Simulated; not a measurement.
# Ni4Au4Cd2, PBE: a self-consistent calculation at fixed positions

Program: an electronic-structure code (development build), plane waves with its own PAW datasets. The cell is a known structure type with other elements put in, then strained and with its atoms displaced. It was generated, and needn't be a real material.

## Input

Lengths are in Å, energies in eV and positions fractional. Keys for the starting density, mixing and convergence are left out.

```yaml
crystal:
  lattice:
    - [6.925916, -0.046969, 0.027404]
    - [-0.046969, 6.941405, -0.027467]
    - [0.013865, -0.013897, 3.468702]
  atoms:
    - { symbol: Ni, position: [0.380864, 0.882283, 0.990022] }
    - { symbol: Ni, position: [0.110374, 0.382712, 0.998063] }
    - { symbol: Ni, position: [0.611254, 0.120008, 0.989992] }
    - { symbol: Ni, position: [0.877367, 0.621935, 0.985725] }
    - { symbol: Au, position: [0.174128, 0.666862, 0.516233] }
    - { symbol: Au, position: [0.31874, 0.190968, 0.511361] }
    - { symbol: Au, position: [0.822076, 0.32416, 0.494909] }
    - { symbol: Au, position: [0.67329, 0.825399, 0.469834] }
    - { symbol: Cd, position: [0.003685, 0.003683, 0.022752] }
    - { symbol: Cd, position: [0.492754, 0.501276, 0.992984] }
kpoints:
  mp_grid: { grid: [3, 3, 5], shift: [0.5, 0.5, 0.5] }
magnetization:
  spin_polarized: false
scf:
  occupations: { method: fermi_dirac }
  lower_state_search: "off"
hamiltonian:
  pseudopotentials: { kind: paw }
  xc: pbe
basis:
  ecutwfc: 420
```

## Result

- Free energy: -92464.3031 eV per cell, -9246.4303 eV per atom (its zero depends on the PAW datasets)
- Energy extrapolated to zero smearing: -92464.1238 eV per cell
- Valence electrons: 188
- k-points at the start of the run: 23
- Spin: not polarised

Electrons near each atom are the smooth valence density's integral over a sphere (radii in Å: Ni 1.38, Au 1.40, Cd 1.40). The spheres may overlap, only waves up to 11 Å⁻¹ are summed, and the values aren't ionic charges.

| Atom | Electrons |
|---|---|
| Ni 1 | 17.55 |
| Ni 2 | 17.66 |
| Ni 3 | 17.57 |
| Ni 4 | 17.57 |
| Au 5 | 17.85 |
| Au 6 | 17.84 |
| Au 7 | 17.84 |
| Au 8 | 17.85 |
| Cd 9 | 18.71 |
| Cd 10 | 18.73 |

Long-wave Fourier components of the smooth valence density, as its integral over the cell times exp(-iG·r), in electrons:

| h k l | d, Å | Re | Im |
|---|---|---|---|
| 0 1 0 | 6.941 | -2.12 | -1.28 |
| 1 0 0 | 6.925 | 0.06 | -1.11 |
| 1 -1 0 | 4.936 | -12.5 | 1.77 |
| 1 1 0 | 4.870 | -14.8 | 0.57 |
| 0 2 0 | 3.470 | 1.72 | -0.02 |
| 0 0 1 | 3.469 | 34.9 | 1.23 |
| 2 0 0 | 3.463 | 4.18 | -0.11 |
| 1 -2 0 | 3.119 | -1.65 | -0.03 |
| 2 -1 0 | 3.115 | 4.17 | -1.30 |
| 0 1 -1 | 3.112 | 0.96 | 4.44 |
| 1 0 1 | 3.111 | 2.99 | -2.21 |
| 0 1 1 | 3.093 | 2.22 | -2.53 |
| 1 0 -1 | 3.092 | -4.02 | 1.30 |
| 1 2 0 | 3.086 | 3.53 | -1.92 |

This state isn't known to be the ground state.
